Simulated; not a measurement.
# O2Ir2Br6, PBE: a self-consistent calculation at fixed positions

Program: an electronic-structure code (development build), plane waves with its own PAW datasets. The cell is a known structure type with other elements put in, then strained and with its atoms displaced. It was generated, and needn't be a real material.

## Input

Lengths are in Å, energies in eV and positions fractional. Keys for the starting density, mixing and convergence are left out.

```yaml
crystal:
  lattice:
    - [-0.043656, 3.811882, 0.024828]
    - [8.509657, -2.001299, -0.081547]
    - [3.831523, -0.097092, -8.367546]
  atoms:
    - { symbol: O, position: [0.724274, 0.453044, 0.593484] }
    - { symbol: O, position: [0.251461, 0.526642, 0.4258] }
    - { symbol: Ir, position: [0.165992, 0.394993, 0.701512] }
    - { symbol: Ir, position: [0.815821, 0.590351, 0.311164] }
    - { symbol: Br, position: [0.35896, 0.663954, 0.748911] }
    - { symbol: Br, position: [0.66317, 0.337169, 0.260409] }
    - { symbol: Br, position: [0.606168, 0.232923, 0.93507] }
    - { symbol: Br, position: [0.360842, 0.758806, 0.079202] }
    - { symbol: Br, position: [0.026689, 0.09121, 0.650375] }
    - { symbol: Br, position: [0.952539, 0.891243, 0.341551] }
kpoints:
  mp_grid: { grid: [5, 3, 2], shift: [0.5, 0.5, 0.0] }
magnetization:
  spin_polarized: false
scf:
  occupations: { method: fermi_dirac }
  lower_state_search: "off"
hamiltonian:
  pseudopotentials: { kind: paw }
  xc: pbe
basis:
  ecutwfc: 420
```

## Result

- Free energy: -41699.1787 eV per cell, -4169.9179 eV per atom (its zero depends on the PAW datasets)
- Energy extrapolated to zero smearing: -41698.9494 eV per cell
- Valence electrons: 88
- k-points at the start of the run: 16
- Spin: not polarised

Electrons near each atom are the smooth valence density's integral over a sphere (radii in Å: O 0.95, Ir 1.40, Br 1.40). The spheres may overlap, only waves up to 11 Å⁻¹ are summed, and the values aren't ionic charges.

| Atom | Electrons |
|---|---|
| O 1 | 5.49 |
| O 2 | 5.48 |
| Ir 3 | 15.60 |
| Ir 4 | 15.66 |
| Br 5 | 5.95 |
| Br 6 | 6.03 |
| Br 7 | 5.91 |
| Br 8 | 5.91 |
| Br 9 | 5.87 |
| Br 10 | 5.90 |

Long-wave Fourier components of the smooth valence density, as its integral over the cell times exp(-iG·r), in electrons:

| h k l | d, Å | Re | Im |
|---|---|---|---|
| 0 0 1 | 8.335 | -16.9 | 0.38 |
| 0 1 0 | 7.688 | -31.7 | -1.25 |
| 0 1 1 | 7.434 | 32.2 | 0.44 |
| 0 1 -1 | 4.739 | -3.76 | 0.03 |
| 0 1 2 | 4.562 | 5.12 | -1.53 |
| 0 2 1 | 4.240 | -28.6 | -1.60 |
| 0 0 2 | 4.168 | -20.7 | 0.80 |
| 0 2 0 | 3.844 | 7.66 | 1.72 |
| 0 2 2 | 3.717 | 7.55 | -1.16 |
| 1 -1 0 | 3.712 | 0.13 | -0.17 |
| 1 0 0 | 3.686 | 7.27 | 0.74 |
| 1 -1 -1 | 3.546 | 14.5 | -0.34 |
| 1 0 1 | 3.488 | 7.83 | -1.02 |
| 1 0 -1 | 3.265 | -27.6 | -1.62 |

This state isn't known to be the ground state.
